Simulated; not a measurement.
# BiNaF6, r2SCAN: a self-consistent calculation at fixed positions

Program: an electronic-structure code (development build), plane waves with its own PAW datasets. The cell is strained, with displaced atoms. It was generated, and needn't be a real material.

## Input

Lengths are in Å, energies in eV and positions fractional. Keys for the starting density, mixing and convergence are left out.

```yaml
crystal:
  lattice:
    - [5.219633, 0.122026, 0.061363]
    - [-2.504139, 4.800312, -0.036463]
    - [-0.013743, -3.24705, 5.270629]
  atoms:
    - { symbol: Bi, position: [0.015816, 0.067034, 0.026382] }
    - { symbol: Na, position: [0.524224, 0.944803, 0.466321] }
    - { symbol: F, position: [0.414907, 0.198224, 0.228219] }
    - { symbol: F, position: [0.025122, 0.385988, 0.240387] }
    - { symbol: F, position: [0.786751, 0.81009, 0.253984] }
    - { symbol: F, position: [0.580554, 0.725164, 0.761288] }
    - { symbol: F, position: [0.008552, 0.557824, 0.757696] }
    - { symbol: F, position: [0.216421, 0.232113, 0.7905] }
kpoints:
  mp_grid: { grid: [4, 4, 4], shift: [0.0, 0.0, 0.0] }
magnetization:
  spin_polarized: false
scf:
  occupations: { method: fermi_dirac, width: 0.0538 }
  lower_state_search: "off"
hamiltonian:
  pseudopotentials: { kind: paw }
  xc: r2scan
basis:
  ecutwfc: 500
```

## Result

- Free energy: -18753.1928 eV per cell, -2344.1491 eV per atom (its zero depends on the PAW datasets)
- Energy extrapolated to zero smearing: -18753.1928 eV per cell
- Valence electrons: 66
- k-points at the start of the run: 36
- Spin: not polarised

Electrons near each atom are the smooth valence density's integral over a sphere (radii in Å: Bi 1.40, Na 1.40, F 0.96). The spheres may overlap, only waves up to 11 Å⁻¹ are summed, and the values aren't ionic charges.

| Atom | Electrons |
|---|---|
| Bi 1 | 13.92 |
| Na 2 | 8.28 |
| F 3 | 6.69 |
| F 4 | 7.12 |
| F 5 | 6.65 |
| F 6 | 6.62 |
| F 7 | 6.57 |
| F 8 | 6.64 |

Long-wave Fourier components of the smooth valence density, as the integral over the cell of the density times exp(-iG·r), in electrons:

| h k l | d, Å | Re | Im |
|---|---|---|---|
| 0 0 1 | 5.266 | 7.11 | -3.53 |
| 0 1 -1 | 4.647 | 9.13 | 0.05 |
| 1 0 0 | 4.514 | 7.31 | -1.31 |
| 1 -1 0 | 4.313 | 10.9 | 9.87 |
| 0 1 0 | 4.132 | 9.53 | -3.35 |
| 1 0 -1 | 3.996 | 11.1 | -3.88 |
| 1 -1 1 | 3.953 | 13.9 | -0.46 |
| 0 1 -2 | 3.069 | 20.8 | -0.15 |
| 1 0 1 | 3.048 | 18.7 | -3.61 |
| 1 -1 -1 | 2.941 | 16.3 | -1.23 |
| 1 1 -1 | 2.808 | 2.83 | -4.43 |
| 1 -2 1 | 2.697 | -2.62 | 0.97 |
| 0 1 1 | 2.645 | -5.32 | -13.5 |
| 0 0 2 | 2.633 | -17.3 | 2.41 |

This state isn't known to be the ground state.
